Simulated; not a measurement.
# Fe2O4Rb2, r2SCAN: a self-consistent calculation at fixed positions

Program: an electronic-structure code (development build), plane waves with its own PAW datasets. The cell is a known structure type with other elements put in, at an estimated volume. It was generated, and needn't be a real material.

## Input

Lengths are in Å, energies in eV and positions fractional. Keys for the starting density, mixing and convergence are left out.

```yaml
crystal:
  lattice:
    - [1.72869448, 2.99418552, 0.0]
    - [-1.72869448, 2.99418552, 0.0]
    - [0.0, 0.0, 14.10146235]
  atoms:
    - { symbol: Fe, position: [0.0, 0.0, 0.0] }
    - { symbol: Fe, position: [0.0, 0.0, 0.5] }
    - { symbol: O, position: [0.3333, 0.3334, 0.0833] }
    - { symbol: O, position: [0.6666, 0.6667, 0.5833] }
    - { symbol: O, position: [0.3333, 0.3334, 0.4167] }
    - { symbol: O, position: [0.6667, 0.6667, 0.9167] }
    - { symbol: Rb, position: [0.3333, 0.3334, 0.25] }
    - { symbol: Rb, position: [0.6666, 0.6667, 0.75] }
kpoints:
  mp_grid: { grid: [6, 6, 2], shift: [0.0, 0.0, 0.5] }
magnetization:
  spin_polarized: true
scf:
  occupations: { method: gaussian, width: 0.0421 }
hamiltonian:
  pseudopotentials: { kind: paw }
  xc: r2scan
basis:
  ecutwfc: 500
```

## Result

- Free energy: -17798.3794 eV per cell, -2224.7974 eV per atom (its zero depends on the PAW datasets)
- Energy extrapolated to zero smearing: -17798.3794 eV per cell
- Valence electrons: 74
- k-points at the start of the run: 36
- Spin: collinear
- Total spin moment of the cell: about 0.0 μB

Electrons near each atom are the smooth valence density's integral over a sphere (radii in Å: Fe 1.40, O 0.95, Rb 1.40). The spheres may overlap, only waves up to 11 Å⁻¹ are summed, and the values aren't ionic charges. The spin moments are the program's own, from other spheres that don't overlap.

| Atom | Electrons | Spin moment, μB |
|---|---|---|
| Fe 1 | 14.61 | 4.03 |
| Fe 2 | 14.60 | -4.03 |
| O 3 | 5.55 | 0.39 |
| O 4 | 5.55 | -0.39 |
| O 5 | 5.55 | -0.39 |
| O 6 | 5.55 | 0.39 |
| Rb 7 | 7.60 | 0.00 |
| Rb 8 | 7.60 | 0.00 |

Long-wave Fourier components of the smooth valence density, as the integral over the cell of the density times exp(-iG·r), in electrons:

| h k l | d, Å | Re | Im |
|---|---|---|---|
| 0 0 2 | 7.051 | 26.2 | 0.00 |
| 0 0 4 | 3.525 | 23.7 | 0.00 |
| 0 1 0 | 2.994 | 8.87 | 0.00 |
| 1 0 0 | 2.994 | 8.87 | 0.00 |
| 1 1 0 | 2.994 | 8.88 | 0.00 |
| 0 1 1 | 2.929 | -14.8 | 0.00 |
| 0 1 -1 | 2.929 | 14.8 | 0.00 |
| 1 0 1 | 2.929 | -14.8 | 0.00 |
| 1 0 -1 | 2.929 | 14.8 | 0.00 |
| 1 1 1 | 2.929 | 14.8 | 0.00 |
| 1 1 -1 | 2.929 | -14.8 | 0.00 |
| 0 1 2 | 2.756 | 20.7 | 0.00 |
| 0 1 -2 | 2.756 | 20.7 | 0.00 |
| 1 0 2 | 2.756 | 20.7 | 0.00 |

This state isn't known to be the ground state.
